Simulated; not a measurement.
# Lu2N5C3, a composed functional: a self-consistent calculation at fixed positions

Program: an electronic-structure code (development build), plane waves with its own PAW datasets. The cell is a crystal's, with a point defect. It was generated, and needn't be a real material.

## Input

Lengths are in Å, energies in eV and positions fractional. Keys for the starting density, mixing and convergence are left out.

```yaml
crystal:
  lattice:
    - [3.20143, 1.599667, 4.785598]
    - [-3.196742, 1.539347, 4.804914]
    - [-0.049894, -3.745092, 5.01954]
  atoms:
    - { symbol: Lu, position: [0.153368, 0.186887, 0.1452] }
    - { symbol: Lu, position: [0.838728, 0.8236, 0.826418] }
    - { symbol: "N", position: [0.809839, 0.416756, 0.015783] }
    - { symbol: "N", position: [0.423111, 0.97777, 0.811744] }
    - { symbol: "N", position: [0.010731, 0.578608, 0.163633] }
    - { symbol: "N", position: [0.598582, 0.152428, 0.010301] }
    - { symbol: "N", position: [0.141505, 0.99205, 0.603883] }
    - { symbol: C, position: [0.321339, 0.012949, 0.682414] }
    - { symbol: C, position: [0.711065, 0.262652, 0.015762] }
    - { symbol: C, position: [0.003185, 0.68271, 0.293557] }
kpoints:
  mp_grid: { grid: [4, 4, 4], shift: [0.5, 0.5, 0.5] }
magnetization:
  spin_polarized: false
scf:
  occupations: { method: cold, width: 0.1091 }
  lower_state_search: "off"
hamiltonian:
  pseudopotentials: { kind: paw }
  xc: { exchange: r2scan, correlation: pbe }
basis:
  ecutwfc: 500
```

## Result

- Free energy: -32165.0360 eV per cell, -3216.5036 eV per atom (its zero depends on the PAW datasets)
- Energy extrapolated to zero smearing: -32165.0323 eV per cell
- Valence electrons: 87
- k-points at the start of the run: 32
- Spin: not polarised

Electrons near each atom are the smooth valence density's integral over a sphere (radii in Å: Lu 1.40, N 1.02, C 1.06). The spheres may overlap, only waves up to 11 Å⁻¹ are summed, and the values aren't ionic charges.

| Atom | Electrons |
|---|---|
| Lu 1 | 22.95 |
| Lu 2 | 23.22 |
| N 3 | 5.39 |
| N 4 | 5.60 |
| N 5 | 5.42 |
| N 6 | 5.60 |
| N 7 | 5.12 |
| C 8 | 5.00 |
| C 9 | 5.34 |
| C 10 | 4.26 |

Long-wave Fourier components of the smooth valence density, as its integral over the cell times exp(-iG·r), in electrons:

| h k l | d, Å | Re | Im |
|---|---|---|---|
| 0 0 1 | 5.120 | 33.1 | 3.75 |
| 1 0 0 | 5.085 | 25.9 | 1.68 |
| 0 1 0 | 5.027 | 22.8 | -3.86 |
| 1 1 1 | 4.857 | -31.3 | 1.41 |
| 0 1 1 | 4.506 | -25.0 | 4.49 |
| 1 0 1 | 4.438 | -14.1 | 0.92 |
| 1 1 0 | 4.125 | -24.3 | -2.41 |
| 1 -1 0 | 3.199 | 20.2 | -12.2 |
| 1 1 2 | 3.126 | -13.1 | -5.49 |
| 1 0 -1 | 3.118 | 26.1 | 15.3 |
| 0 1 -1 | 3.068 | 27.0 | -21.8 |
| 2 1 1 | 2.976 | -16.9 | 3.00 |
| 1 2 1 | 2.973 | -13.4 | 0.84 |
| 1 -1 -1 | 2.737 | 1.17 | -3.48 |

This state isn't known to be the ground state.
